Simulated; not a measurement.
# NaFeSe2F8, PBE: a self-consistent calculation at fixed positions

Program: an electronic-structure code (development build), plane waves with its own PAW datasets. The cell is a known structure type with other elements put in, then strained and with its atoms displaced. It was generated, and needn't be a real material.

## Input

Lengths are in Å, energies in eV and positions fractional. Keys for the starting density, mixing and convergence are left out.

```yaml
crystal:
  lattice:
    - [4.403788, 2.857897, -0.078826]
    - [4.487466, -2.984855, 0.009831]
    - [0.390113, 0.112454, -7.47816]
  atoms:
    - { symbol: Na, position: [0.026495, 0.983224, 0.500458] }
    - { symbol: Fe, position: [0.027207, 0.981656, 0.994108] }
    - { symbol: Se, position: [0.37167, 0.356483, 0.780453] }
    - { symbol: Se, position: [0.666141, 0.598652, 0.244681] }
    - { symbol: F, position: [0.196206, 0.197857, 0.974605] }
    - { symbol: F, position: [0.709207, 0.795197, 0.036519] }
    - { symbol: F, position: [0.336081, 0.283211, 0.551707] }
    - { symbol: F, position: [0.726259, 0.680863, 0.448248] }
    - { symbol: F, position: [0.701213, 0.244448, 0.76187] }
    - { symbol: F, position: [0.769235, 0.22885, 0.196322] }
    - { symbol: F, position: [0.297644, 0.764043, 0.204946] }
    - { symbol: F, position: [0.231838, 0.735284, 0.797193] }
kpoints:
  mp_grid: { grid: [4, 4, 3], shift: [0.0, 0.5, 0.5] }
magnetization:
  spin_polarized: false
scf:
  occupations: { method: fermi_dirac }
  lower_state_search: "off"
hamiltonian:
  pseudopotentials: { kind: paw }
  xc: pbe
basis:
  ecutwfc: 420
```

## Result

- Free energy: -23359.9964 eV per cell, -1946.6664 eV per atom (its zero depends on the PAW datasets)
- Energy extrapolated to zero smearing: -23359.8456 eV per cell
- Valence electrons: 113
- k-points at the start of the run: 24
- Spin: not polarised

Electrons near each atom are the smooth valence density's integral over a sphere (radii in Å: Na 1.40, Fe 1.40, Se 1.40, F 0.96). The spheres may overlap, only waves up to 11 Å⁻¹ are summed, and the values aren't ionic charges.

| Atom | Electrons |
|---|---|
| Na 1 | 8.12 |
| Fe 2 | 16.13 |
| Se 3 | 16.70 |
| Se 4 | 16.31 |
| F 5 | 6.79 |
| F 6 | 6.70 |
| F 7 | 6.71 |
| F 8 | 6.80 |
| F 9 | 6.89 |
| F 10 | 6.71 |
| F 11 | 6.72 |
| F 12 | 6.74 |

Long-wave Fourier components of the smooth valence density, as its integral over the cell times exp(-iG·r), in electrons:

| h k l | d, Å | Re | Im |
|---|---|---|---|
| 0 0 1 | 7.472 | 17.1 | 0.08 |
| 0 1 0 | 4.947 | 3.11 | -0.66 |
| 1 0 0 | 4.811 | -0.74 | -0.91 |
| 1 1 0 | 4.436 | 20.8 | -3.02 |
| 1 0 1 | 4.157 | 34.0 | -5.94 |
| 0 1 1 | 4.139 | 34.6 | 2.45 |
| 0 1 -1 | 4.111 | -11.5 | -1.34 |
| 1 0 -1 | 3.942 | -17.5 | -2.05 |
| 1 1 1 | 3.920 | -21.7 | -1.82 |
| 0 0 2 | 3.736 | -3.31 | 1.10 |
| 1 1 -1 | 3.717 | 39.3 | -3.68 |
| 1 0 2 | 3.038 | 34.0 | -3.97 |
| 0 1 2 | 2.992 | 30.8 | 0.63 |
| 0 1 -2 | 2.971 | 33.7 | 6.43 |

This state isn't known to be the ground state.
